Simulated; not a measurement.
# Pb2Rb4O8, r2SCAN: a self-consistent calculation at fixed positions

Program: an electronic-structure code (development build), plane waves with its own PAW datasets. The cell is disordered. It was generated, and needn't be a real material.

## Input

Lengths are in Å, energies in eV and positions fractional. Keys for the starting density, mixing and convergence are left out.

```yaml
crystal:
  lattice:
    - [8.190393, -0.176047, 0.339532]
    - [0.057591, 6.952563, 0.389883]
    - [-0.216124, -1.500999, 5.707212]
  atoms:
    - { symbol: Pb, position: [0.616023, 0.156175, 0.919425] }
    - { symbol: Pb, position: [0.976486, 0.246095, 0.228968] }
    - { symbol: Rb, position: [0.870827, 0.527091, 0.834739] }
    - { symbol: Rb, position: [0.478106, 0.336947, 0.466066] }
    - { symbol: Rb, position: [0.489247, 0.779304, 0.163319] }
    - { symbol: Rb, position: [0.119039, 0.042941, 0.671358] }
    - { symbol: O, position: [0.925072, 0.899342, 0.233511] }
    - { symbol: O, position: [0.20797, 0.538973, 0.987865] }
    - { symbol: O, position: [0.695901, 0.990172, 0.531356] }
    - { symbol: O, position: [0.39112, 0.780297, 0.690429] }
    - { symbol: O, position: [0.19909, 0.61494, 0.677759] }
    - { symbol: O, position: [0.622451, 0.743203, 0.634507] }
    - { symbol: O, position: [0.817896, 0.750025, 0.450309] }
    - { symbol: O, position: [0.072921, 0.576966, 0.396883] }
kpoints:
  mp_grid: { grid: [3, 3, 3], shift: [0.0, 0.5, 0.5] }
magnetization:
  spin_polarized: false
scf:
  occupations: { method: cold, width: 0.2089 }
  lower_state_search: "off"
hamiltonian:
  pseudopotentials: { kind: paw }
  xc: r2scan
basis:
  ecutwfc: 500
```

## Result

- Free energy: -41478.0373 eV per cell, -2962.7169 eV per atom (its zero depends on the PAW datasets)
- Energy extrapolated to zero smearing: -41478.0294 eV per cell
- Valence electrons: 112
- k-points at the start of the run: 14
- Spin: not polarised

Electrons near each atom are the smooth valence density's integral over a sphere (radii in Å: Pb 1.40, Rb 1.40, O 0.95). The spheres may overlap, only waves up to 11 Å⁻¹ are summed, and the values aren't ionic charges.

| Atom | Electrons |
|---|---|
| Pb 1 | 11.89 |
| Pb 2 | 11.86 |
| Rb 3 | 7.48 |
| Rb 4 | 7.46 |
| Rb 5 | 7.47 |
| Rb 6 | 7.45 |
| O 7 | 5.33 |
| O 8 | 5.29 |
| O 9 | 5.34 |
| O 10 | 5.31 |
| O 11 | 5.23 |
| O 12 | 5.32 |
| O 13 | 5.22 |
| O 14 | 5.29 |

Long-wave Fourier components of the smooth valence density, as its integral over the cell times exp(-iG·r), in electrons:

| h k l | d, Å | Re | Im |
|---|---|---|---|
| 1 0 0 | 8.199 | 4.28 | 8.97 |
| 0 1 0 | 6.823 | 0.54 | 7.19 |
| 0 0 1 | 5.786 | -8.55 | 4.12 |
| 1 -1 0 | 5.268 | -11.7 | 18.0 |
| 1 1 0 | 5.221 | -3.36 | 8.46 |
| 0 1 -1 | 4.925 | 5.47 | -10.7 |
| 1 0 1 | 4.743 | 2.87 | -14.1 |
| 1 0 -1 | 4.712 | -5.80 | 13.1 |
| 1 -1 1 | 4.245 | -6.60 | -7.65 |
| 1 1 -1 | 4.199 | 5.63 | -2.20 |
| 2 0 0 | 4.099 | 13.0 | -9.41 |
| 0 1 1 | 4.033 | -8.86 | -13.1 |
| 1 -1 -1 | 3.620 | -23.7 | 11.0 |
| 1 1 1 | 3.618 | 3.76 | -2.43 |

This state isn't known to be the ground state.
